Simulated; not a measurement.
# Al2Si2Na2B, a composed functional: a self-consistent calculation at fixed positions

Program: an electronic-structure code (development build), plane waves with its own PAW datasets. The cell is a crystal's, with a point defect. It was generated, and needn't be a real material.

## Input

Lengths are in Å, energies in eV and positions fractional. Keys for the starting density, mixing and convergence are left out.

```yaml
crystal:
  lattice:
    - [4.306323, -0.008359, -0.038448]
    - [-0.008359, 4.164908, -0.047917]
    - [-0.068611, -0.085509, 7.282781]
  atoms:
    - { symbol: Al, position: [0.73809, 0.239055, 0.008176] }
    - { symbol: Al, position: [0.265897, 0.759169, 0.002273] }
    - { symbol: Si, position: [0.247631, 0.245586, 0.224455] }
    - { symbol: Si, position: [0.758982, 0.737083, 0.782055] }
    - { symbol: Na, position: [0.256094, 0.248634, 0.620294] }
    - { symbol: Na, position: [0.739128, 0.749977, 0.376862] }
    - { symbol: B, position: [0.719943, 0.707386, 0.064375] }
kpoints:
  mp_grid: { grid: [3, 3, 2], shift: [0, 0, 0] }
magnetization:
  spin_polarized: false
scf:
  occupations: { method: fermi_dirac }
hamiltonian:
  pseudopotentials: { kind: paw }
  xc:
    exchange: pbe
    correlation: pbe
    exx: { coeff: 0.204, omega: 0.325 }
basis:
  ecutwfc: 420
```

## Result

The hybrid ran on the mesh above. Its free energy and density were then corrected to a 4×4×3 mesh, by adding the change that a PBE run showed between the two meshes.

- Free energy: -5474.0837 eV per cell, -782.0120 eV per atom (its zero depends on the PAW datasets)
- Valence electrons: 35
- k-points at the start of the run: 10
- Spin: not polarised

Electrons near each atom are the smooth valence density's integral over a sphere (radii in Å: Al 1.40, Si 1.40, Na 1.40, B 1.15). The spheres may overlap, only waves up to 11 Å⁻¹ are summed, and the values aren't ionic charges.

| Atom | Electrons |
|---|---|
| Al 1 | 2.40 |
| Al 2 | 2.36 |
| Si 3 | 3.16 |
| Si 4 | 3.37 |
| Na 5 | 8.28 |
| Na 6 | 8.39 |
| B 7 | 3.00 |

Long-wave Fourier components of the smooth valence density, as its integral over the cell times exp(-iG·r), in electrons:

| h k l | d, Å | Re | Im |
|---|---|---|---|
| 0 0 1 | 7.280 | -3.83 | -1.36 |
| 1 0 0 | 4.306 | -1.31 | 2.08 |
| 0 1 0 | 4.164 | -0.46 | 2.06 |
| 1 0 -1 | 3.736 | -7.17 | 1.47 |
| 1 0 1 | 3.677 | 7.37 | 2.20 |
| 0 1 -1 | 3.651 | -7.62 | 1.76 |
| 0 0 2 | 3.640 | 0.39 | -1.47 |
| 0 1 1 | 3.579 | 6.93 | 1.84 |
| 1 -1 0 | 3.000 | 15.9 | -0.12 |
| 1 1 0 | 2.987 | -15.8 | -1.02 |
| 1 0 -2 | 2.805 | 12.1 | 0.58 |
| 1 1 -1 | 2.792 | 9.34 | -0.95 |
| 1 -1 1 | 2.777 | -7.93 | -0.78 |
| 0 1 -2 | 2.773 | 12.4 | 0.39 |

This state isn't known to be the ground state.
